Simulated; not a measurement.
# Cs2I6, r2SCAN: a self-consistent calculation at fixed positions

Program: an electronic-structure code (development build), plane waves with its own PAW datasets. The cell is a crystal's, with a point defect. It was generated, and needn't be a real material.

## Input

Lengths are in Å, energies in eV and positions fractional. Keys for the starting density, mixing and convergence are left out.

```yaml
crystal:
  lattice:
    - [-4.58219, 4.338827, 4.687879]
    - [4.493888, -4.525614, 4.783667]
    - [4.696825, 4.640249, -4.869551]
  atoms:
    - { symbol: Cs, position: [0.703605, 0.20041, 0.433414] }
    - { symbol: Cs, position: [0.266085, 0.753131, 0.509678] }
    - { symbol: I, position: [0.741886, 0.78398, 0.521136] }
    - { symbol: I, position: [0.777543, 0.198149, 0.014183] }
    - { symbol: I, position: [0.233473, 0.235817, 0.419016] }
    - { symbol: I, position: [0.191349, 0.825896, 0.01892] }
    - { symbol: I, position: [0.61544, 0.638183, 0.992262] }
    - { symbol: I, position: [0.378096, 0.333287, 0.004513] }
kpoints:
  mp_grid: { grid: [3, 3, 3], shift: [0.0, 0.0, 0.0] }
magnetization:
  spin_polarized: false
scf:
  occupations: { method: fermi_dirac }
  lower_state_search: "off"
hamiltonian:
  pseudopotentials: { kind: paw }
  xc: r2scan
total_charge: 1
basis:
  ecutwfc: 500
```

## Result

- Free energy: -56548.6482 eV per cell, -7068.5810 eV per atom (its zero depends on the PAW datasets)
- Energy extrapolated to zero smearing: -56548.4738 eV per cell
- Valence electrons: 119
- k-points at the start of the run: 14
- Spin: not polarised

Electrons near each atom are the smooth valence density's integral over a sphere (radii in Å: Cs 1.40, I 1.40). The spheres may overlap, only waves up to 11 Å⁻¹ are summed, and the values aren't ionic charges.

| Atom | Electrons |
|---|---|
| Cs 1 | 6.67 |
| Cs 2 | 6.66 |
| I 3 | 14.97 |
| I 4 | 14.95 |
| I 5 | 14.92 |
| I 6 | 14.95 |
| I 7 | 14.92 |
| I 8 | 14.92 |

Long-wave Fourier components of the smooth valence density, as its integral over the cell times exp(-iG·r), in electrons:

| h k l | d, Å | Re | Im |
|---|---|---|---|
| 1 0 -1 | 6.652 | -4.71 | 0.50 |
| 0 1 -1 | 6.644 | 1.07 | -2.31 |
| 0 1 0 | 6.534 | 1.40 | -2.32 |
| 0 0 1 | 6.500 | 18.5 | -10.5 |
| 1 0 0 | 6.386 | -15.6 | 0.24 |
| 1 -1 0 | 6.341 | 21.6 | -1.22 |
| 1 1 -1 | 4.732 | 37.3 | -2.36 |
| 1 -1 -1 | 4.594 | -7.94 | -9.02 |
| 1 -1 1 | 4.486 | -10.2 | -9.87 |
| 1 1 -2 | 3.903 | 7.13 | 11.7 |
| 1 0 -2 | 3.834 | -20.4 | 5.62 |
| 0 2 -1 | 3.821 | 5.80 | -7.10 |
| 0 1 -2 | 3.801 | -16.4 | 5.77 |
| 2 0 -1 | 3.764 | 13.1 | -6.56 |

This state isn't known to be the ground state.
